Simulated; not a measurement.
# Fe2S2Ag, HSE06: a self-consistent calculation at fixed positions

Program: an electronic-structure code (development build), plane waves with its own PAW datasets. The cell is a known structure type with other elements put in, at an estimated volume. It was generated, and needn't be a real material.

## Input

Lengths are in Å, energies in eV and positions fractional. Keys for the starting density, mixing and convergence are left out.

```yaml
crystal:
  lattice:
    - [0.0, 3.66607, 0.0]
    - [3.66607, 0.0, 0.0]
    - [1.833035, 1.833035, -6.172958]
  atoms:
    - { symbol: Fe, position: [0.75, 0.25, 0.5], spin: 4.0 }
    - { symbol: Fe, position: [0.25, 0.75, 0.5], spin: 4.0 }
    - { symbol: S, position: [0.36, 0.36, 0.28], spin: 0.0 }
    - { symbol: S, position: [0.64, 0.64, 0.72], spin: 0.0 }
    - { symbol: Ag, position: [0.0, 0.0, 0.0], spin: 0.0 }
kpoints:
  mp_grid: { grid: [5, 5, 3], shift: [0, 0, 0] }
magnetization:
  spin_polarized: true
scf:
  occupations: { method: fermi_dirac, width: 0.0455 }
hamiltonian:
  pseudopotentials: { kind: paw }
  xc: hse06
basis:
  ecutwfc: 420
```

## Result

- Free energy: -18357.8077 eV per cell, -3671.5615 eV per atom (its zero depends on the PAW datasets)
- Energy extrapolated to zero smearing: -18357.8054 eV per cell
- Valence electrons: 63
- k-points at the start of the run: 24
- Spin: collinear
- Total spin moment of the cell: about 7.0 μB

Electrons near each atom are the smooth valence density's integral over a sphere (radii in Å: Fe 1.40, S 1.32, Ag 1.40). The spheres may overlap, only waves up to 11 Å⁻¹ are summed, and the values aren't ionic charges. The spin moments are the program's own, from other spheres that don't overlap.

| Atom | Electrons | Spin moment, μB |
|---|---|---|
| Fe 1 | 15.95 | 3.29 |
| Fe 2 | 16.02 | 3.08 |
| S 3 | 5.65 | 0.16 |
| S 4 | 5.65 | 0.16 |
| Ag 5 | 17.74 | 0.03 |

Long-wave Fourier components of the smooth valence density, as its integral over the cell times exp(-iG·r), in electrons:

| h k l | d, Å | Re | Im |
|---|---|---|---|
| 0 0 1 | 6.173 | -13.9 | 0.00 |
| 0 1 0 | 3.514 | 9.73 | 0.08 |
| 1 0 0 | 3.514 | 9.73 | -0.08 |
| 0 1 1 | 3.514 | 9.73 | -0.08 |
| 1 0 1 | 3.514 | 9.73 | 0.08 |
| 0 0 2 | 3.087 | 30.9 | 0.00 |
| 0 1 2 | 2.737 | 15.7 | 0.02 |
| 0 1 -1 | 2.737 | 15.7 | -0.02 |
| 1 0 2 | 2.737 | 15.7 | -0.02 |
| 1 0 -1 | 2.737 | 15.7 | 0.02 |
| 1 1 1 | 2.592 | -5.54 | 0.00 |
| 1 -1 0 | 2.592 | -5.54 | 0.00 |
| 1 1 0 | 2.390 | 29.5 | 0.00 |
| 1 -1 1 | 2.390 | 29.5 | 0.00 |

This state isn't known to be the ground state. A hybrid can settle in a wrong state on a partly filled d or f shell, so these values are doubtful.
